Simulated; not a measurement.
# Br6C2, PBE with spin-orbit coupling: a self-consistent calculation at fixed positions

Program: an electronic-structure code (development build), plane waves with its own PAW datasets. The cell is a known structure type with other elements put in, at an estimated volume. It was generated, and needn't be a real material.

## Input

Lengths are in Å, energies in eV and positions fractional. Keys for the starting density, mixing and convergence are left out.

```yaml
crystal:
  lattice:
    - [6.175324, 0.0, 0.0]
    - [3.087662, -5.381354, 0.0]
    - [1.992463, 0.0, -5.886466]
  atoms:
    - { symbol: Br, position: [0.419, 0.656, 0.228] }
    - { symbol: Br, position: [0.925, 0.656, 0.772] }
    - { symbol: Br, position: [0.581, 0.344, 0.772] }
    - { symbol: Br, position: [0.075, 0.344, 0.228] }
    - { symbol: C, position: [0.167, 0.666, 0.0] }
    - { symbol: C, position: [0.833, 0.334, 0.0] }
    - { symbol: Br, position: [0.233, 0.0, 0.774] }
    - { symbol: Br, position: [0.767, 0.0, 0.226] }
kpoints:
  mp_grid: { grid: [4, 4, 3], shift: [0.0, 0.5, 0.5] }
magnetization:
  noncollinear: true
  spin_orbit: true
scf:
  occupations: { method: fermi_dirac, width: 0.0319 }
hamiltonian:
  pseudopotentials: { kind: paw_fr }
  xc: pbe
basis:
  ecutwfc: 420
```

## Result

- Free energy: -17193.5489 eV per cell, -2149.1936 eV per atom (its zero depends on the PAW datasets)
- Energy extrapolated to zero smearing: -17193.5374 eV per cell
- Valence electrons: 50
- k-points at the start of the run: 48 (the crystal's symmetry wasn't imposed)
- Spin: spinor wavefunctions, with every site's spin moment under 0.01 μB

Electrons near each atom are the smooth valence density's integral over a sphere (radii in Å: Br 1.40, C 1.06). The spheres may overlap, only waves up to 11 Å⁻¹ are summed, and the values aren't ionic charges.

| Atom | Electrons |
|---|---|
| Br 1 | 5.90 |
| Br 2 | 5.90 |
| Br 3 | 5.90 |
| Br 4 | 5.90 |
| C 5 | 3.07 |
| C 6 | 3.07 |
| Br 7 | 5.90 |
| Br 8 | 5.90 |

Long-wave Fourier components of the smooth valence density, as its integral over the cell times exp(-iG·r), in electrons:

| h k l | d, Å | Re | Im |
|---|---|---|---|
| 0 0 1 | 5.886 | 11.3 | 0.00 |
| 0 1 0 | 5.381 | -4.40 | 0.00 |
| 1 0 0 | 5.139 | 4.38 | 0.00 |
| 1 1 0 | 5.139 | 4.38 | 0.00 |
| 1 0 1 | 4.560 | 3.53 | 0.00 |
| 1 1 1 | 4.560 | 3.53 | 0.00 |
| 0 1 1 | 3.972 | -2.66 | 0.00 |
| 0 1 -1 | 3.972 | -2.66 | 0.00 |
| 1 0 -1 | 3.423 | 2.05 | 0.00 |
| 1 1 -1 | 3.423 | 2.05 | 0.00 |
| 1 2 0 | 3.058 | -3.92 | 0.00 |
| 1 -1 0 | 3.058 | -3.92 | 0.00 |
| 2 1 1 | 3.036 | 2.64 | 0.00 |
| 0 0 2 | 2.943 | -11.3 | 0.00 |

This state isn't known to be the ground state.
